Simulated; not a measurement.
# O2NaTl, a composed functional: a self-consistent calculation at fixed positions

Program: an electronic-structure code (development build), plane waves with its own PAW datasets. The cell matches entry 1538285 of the Crystallography Open Database, at 0.995 times its volume per atom.

## Input

Lengths are in Å, energies in eV and positions fractional. Keys for the starting density, mixing and convergence are left out.

```yaml
crystal:
  lattice:
    - [1.671924, 2.895852, 0.0]
    - [-1.671924, 2.895852, 0.0]
    - [0.0, -1.930568, 5.4899]
  atoms:
    - { symbol: O, position: [0.25, 0.25, 0.75] }
    - { symbol: O, position: [0.75, 0.75, 0.25] }
    - { symbol: Na, position: [0.5, 0.5, 0.5] }
    - { symbol: Tl, position: [0.0, 0.0, 0.0] }
kpoints:
  mp_grid: { grid: [4, 4, 2], shift: [0, 0, 0] }
magnetization:
  spin_polarized: false
scf:
  occupations: { method: fermi_dirac }
hamiltonian:
  pseudopotentials: { kind: paw }
  xc:
    exchange: hjs_pbesol
    correlation: pbesol
    exx: { coeff: 0.276, omega: 0.162 }
basis:
  ecutwfc: 420
```

## Result

The hybrid ran on the mesh above. Its free energy and density were then corrected to a 6×6×4 mesh, by adding the change that a PBEsol run showed between the two meshes.

- Free energy: -13945.6576 eV per cell, -3486.4144 eV per atom (its zero depends on the PAW datasets)
- Valence electrons: 34
- k-points at the start of the run: 14
- Spin: not polarised

Electrons near each atom are the smooth valence density's integral over a sphere (radii in Å: O 0.95, Na 1.40, Tl 1.40). The spheres may overlap, only waves up to 11 Å⁻¹ are summed, and the values aren't ionic charges.

| Atom | Electrons |
|---|---|
| O 1 | 5.57 |
| O 2 | 5.57 |
| Na 3 | 8.49 |
| Tl 4 | 11.17 |

Long-wave Fourier components of the smooth valence density, as its integral over the cell times exp(-iG·r), in electrons:

| h k l | d, Å | Re | Im |
|---|---|---|---|
| 0 0 1 | 5.490 | 2.34 | 0.00 |
| 0 0 2 | 2.745 | 4.25 | 0.00 |
| 1 1 0 | 2.732 | 4.20 | 0.00 |
| 0 1 -1 | 2.732 | 4.21 | 0.00 |
| 1 0 -1 | 2.732 | 4.21 | 0.00 |
| 0 1 1 | 2.369 | 18.5 | 0.00 |
| 1 0 1 | 2.369 | 18.5 | 0.00 |
| 1 1 -2 | 2.369 | 18.5 | 0.00 |
| 0 1 -2 | 2.175 | -1.12 | 0.00 |
| 1 0 -2 | 2.175 | -1.12 | 0.00 |
| 1 1 1 | 2.175 | -1.12 | 0.00 |
| 0 0 3 | 1.830 | -1.65 | 0.00 |
| 1 1 -3 | 1.826 | -1.64 | 0.00 |
| 0 1 2 | 1.826 | -1.64 | 0.00 |

This state isn't known to be the ground state.
